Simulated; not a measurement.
# SrCu3Bi2, a composed functional: a self-consistent calculation at fixed positions

Program: an electronic-structure code (development build), plane waves with its own PAW datasets. The cell is a crystal's, with a point defect. It was generated, and needn't be a real material.

## Input

Lengths are in Å, energies in eV and positions fractional. Keys for the starting density, mixing and convergence are left out.

```yaml
crystal:
  lattice:
    - [4.619389, 0.122253, -0.06896]
    - [-2.20382, 3.908085, 0.048206]
    - [-0.119931, 0.027564, 8.130302]
  atoms:
    - { symbol: Sr, position: [0.009063, 0.013171, 0.993707] }
    - { symbol: Cu, position: [0.012881, 0.012189, 0.518588], spin: 1.0 }
    - { symbol: Cu, position: [0.295957, 0.67109, 0.213749], spin: -1.0 }
    - { symbol: Cu, position: [0.670612, 0.306701, 0.714801], spin: -1.0 }
    - { symbol: Bi, position: [0.341189, 0.650973, 0.755993] }
    - { symbol: Bi, position: [0.62784, 0.289259, 0.252422] }
kpoints:
  mp_grid: { grid: [3, 3, 1], shift: [0, 0, 0] }
magnetization:
  spin_polarized: true
scf:
  occupations: { method: fermi_dirac }
hamiltonian:
  pseudopotentials: { kind: paw }
  xc: { exchange: pbe, correlation: pbe, exx: { coeff: 0.397 } }
basis:
  ecutwfc: 420
```

## Result

The hybrid ran on the mesh above. Its free energy and density were then corrected to a 5×5×3 mesh, by adding the change that a PBE run showed between the two meshes.

- Free energy: -48215.1820 eV per cell, -8035.8637 eV per atom (its zero depends on the PAW datasets)
- Valence electrons: 97
- k-points at the start of the run: 5
- Spin: collinear
- Total spin moment of the cell: about -0.3 μB

Electrons near each atom are the smooth valence density's integral over a sphere (radii in Å: Sr 1.40, Cu 1.40, Bi 1.40). The spheres may overlap, only waves up to 11 Å⁻¹ are summed, and the values aren't ionic charges. The spin moments are the program's own, from other spheres that don't overlap.

| Atom | Electrons | Spin moment, μB |
|---|---|---|
| Sr 1 | 8.08 | -0.01 |
| Cu 2 | 17.97 | -0.01 |
| Cu 3 | 18.51 | -0.01 |
| Cu 4 | 18.43 | -0.01 |
| Bi 5 | 12.99 | -0.04 |
| Bi 6 | 12.97 | -0.04 |

Long-wave Fourier components of the smooth valence density, as its integral over the cell times exp(-iG·r), in electrons:

| h k l | d, Å | Re | Im |
|---|---|---|---|
| 0 0 1 | 8.127 | -8.98 | 2.46 |
| 1 0 0 | 4.083 | -2.88 | -4.27 |
| 0 0 2 | 4.064 | -28.0 | -16.3 |
| 0 1 0 | 3.965 | 0.37 | -4.25 |
| 1 -1 0 | 3.898 | -8.97 | 0.16 |
| 1 0 -1 | 3.682 | 3.78 | -6.47 |
| 1 0 1 | 3.616 | -22.7 | -5.38 |
| 0 1 1 | 3.575 | 0.60 | 8.30 |
| 1 -1 -1 | 3.556 | -16.1 | 1.41 |
| 0 1 -1 | 3.552 | -21.9 | 6.68 |
| 1 -1 1 | 3.475 | -4.48 | 9.96 |
| 1 0 -2 | 2.913 | 38.4 | -0.85 |
| 1 -1 -2 | 2.855 | 43.1 | -4.99 |
| 0 1 2 | 2.849 | 34.2 | 2.31 |

This state isn't known to be the ground state.
